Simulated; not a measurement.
# Fe2PrAl2, a composed functional: a self-consistent calculation at fixed positions

Program: an electronic-structure code (development build), plane waves with its own PAW datasets. The cell is a known structure type with other elements put in, at an estimated volume. It was generated, and needn't be a real material.

## Input

Lengths are in Å, energies in eV and positions fractional. Keys for the starting density, mixing and convergence are left out.

```yaml
crystal:
  lattice:
    - [0.0, 4.15143542, 0.0]
    - [4.15143542, 0.0, 0.0]
    - [2.07571721, 2.07571721, -5.40050033]
  atoms:
    - { symbol: Fe, position: [0.3798, 0.3798, 0.2404] }
    - { symbol: Fe, position: [0.6202, 0.6202, 0.7596] }
    - { symbol: Pr, position: [0.0, 0.0, 0.0] }
    - { symbol: Al, position: [0.75, 0.25, 0.5] }
    - { symbol: Al, position: [0.25, 0.75, 0.5] }
kpoints:
  mp_grid: { grid: [5, 5, 4], shift: [0.0, 0.0, 0.5] }
magnetization:
  spin_polarized: false
scf:
  occupations: { method: fermi_dirac }
  lower_state_search: "off"
hamiltonian:
  pseudopotentials: { kind: paw }
  xc: { exchange: { rpw86: 0.56, pbe: 0.44 }, correlation: pbe }
basis:
  ecutwfc: 420
```

## Result

- Free energy: -17043.7518 eV per cell, -3408.7504 eV per atom (its zero depends on the PAW datasets)
- Energy extrapolated to zero smearing: -17043.4617 eV per cell
- Valence electrons: 51
- k-points at the start of the run: 30
- Spin: not polarised

Electrons near each atom are the smooth valence density's integral over a sphere (radii in Å: Fe 1.40, Pr 1.40, Al 1.40). The spheres may overlap, only waves up to 11 Å⁻¹ are summed, and the values aren't ionic charges.

| Atom | Electrons |
|---|---|
| Fe 1 | 15.68 |
| Fe 2 | 15.68 |
| Pr 3 | 10.35 |
| Al 4 | 2.28 |
| Al 5 | 2.28 |

Long-wave Fourier components of the smooth valence density, as its integral over the cell times exp(-iG·r), in electrons:

| h k l | d, Å | Re | Im |
|---|---|---|---|
| 0 0 1 | 5.401 | 7.68 | 0.00 |
| 0 1 0 | 3.875 | -11.4 | 0.00 |
| 1 0 0 | 3.875 | -11.4 | 0.00 |
| 0 1 1 | 3.875 | -11.4 | 0.00 |
| 1 0 1 | 3.875 | -11.4 | 0.00 |
| 1 1 1 | 2.936 | 27.0 | 0.00 |
| 1 -1 0 | 2.936 | 27.0 | 0.00 |
| 0 1 2 | 2.720 | 18.6 | 0.00 |
| 0 1 -1 | 2.720 | 18.6 | 0.00 |
| 1 0 2 | 2.720 | 18.6 | 0.00 |
| 1 0 -1 | 2.720 | 18.6 | 0.00 |
| 0 0 2 | 2.700 | -16.1 | 0.00 |
| 1 1 0 | 2.579 | 5.95 | 0.00 |
| 1 1 2 | 2.579 | 5.95 | 0.00 |

This state isn't known to be the ground state.
